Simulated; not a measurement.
# AgSi6, HSE06: a self-consistent calculation at fixed positions

Program: an electronic-structure code (development build), plane waves with its own PAW datasets. The cell is a known structure type with other elements put in, at an estimated volume. It was generated, and needn't be a real material.

## Input

Lengths are in Å, energies in eV and positions fractional. Keys for the starting density, mixing and convergence are left out.

```yaml
crystal:
  lattice:
    - [4.933607, 0.0, 0.0]
    - [0.0, 4.933607, 0.0]
    - [0.0, 0.0, 4.933607]
  atoms:
    - { symbol: Ag, position: [0.5, 0.5, 0.5] }
    - { symbol: Si, position: [0.293, 0.0, 0.0] }
    - { symbol: Si, position: [0.0, 0.293, 0.0] }
    - { symbol: Si, position: [0.707, 0.0, 0.0] }
    - { symbol: Si, position: [0.0, 0.707, 0.0] }
    - { symbol: Si, position: [0.0, 0.0, 0.293] }
    - { symbol: Si, position: [0.0, 0.0, 0.707] }
kpoints:
  mp_grid: { grid: [2, 2, 2], shift: [0, 0, 0] }
magnetization:
  spin_polarized: false
scf:
  occupations: { method: fermi_dirac }
hamiltonian:
  pseudopotentials: { kind: paw }
  xc: hse06
basis:
  ecutwfc: 420
```

## Result

The hybrid ran on the mesh above. Its free energy and density were then corrected to a 4×4×4 mesh, by adding the change that a PBE run showed between the two meshes.

- Free energy: -11394.4240 eV per cell, -1627.7749 eV per atom (its zero depends on the PAW datasets)
- Valence electrons: 43
- k-points at the start of the run: 4
- Spin: not polarised

Electrons near each atom are the smooth valence density's integral over a sphere (radii in Å: Ag 1.40, Si 1.40). The spheres may overlap, only waves up to 11 Å⁻¹ are summed, and the values aren't ionic charges.

| Atom | Electrons |
|---|---|
| Ag 1 | 17.87 |
| Si 2 | 4.94 |
| Si 3 | 4.94 |
| Si 4 | 4.94 |
| Si 5 | 4.94 |
| Si 6 | 4.94 |
| Si 7 | 4.94 |

Long-wave Fourier components of the smooth valence density, as its integral over the cell times exp(-iG·r), in electrons:

| h k l | d, Å | Re | Im |
|---|---|---|---|
| 0 0 1 | 4.934 | -7.39 | 0.00 |
| 0 1 0 | 4.934 | -7.39 | 0.00 |
| 1 0 0 | 4.934 | -7.39 | 0.00 |
| 0 1 1 | 3.489 | 15.7 | 0.00 |
| 0 1 -1 | 3.489 | 15.7 | 0.00 |
| 1 0 1 | 3.489 | 15.7 | 0.00 |
| 1 0 -1 | 3.489 | 15.7 | 0.00 |
| 1 1 0 | 3.489 | 15.7 | 0.00 |
| 1 -1 0 | 3.489 | 15.7 | 0.00 |
| 1 1 1 | 2.848 | -13.4 | 0.00 |
| 1 1 -1 | 2.848 | -13.4 | 0.00 |
| 1 -1 1 | 2.848 | -13.4 | 0.00 |
| 1 -1 -1 | 2.848 | -13.4 | 0.00 |
| 0 0 2 | 2.467 | 12.2 | 0.00 |

This state isn't known to be the ground state.
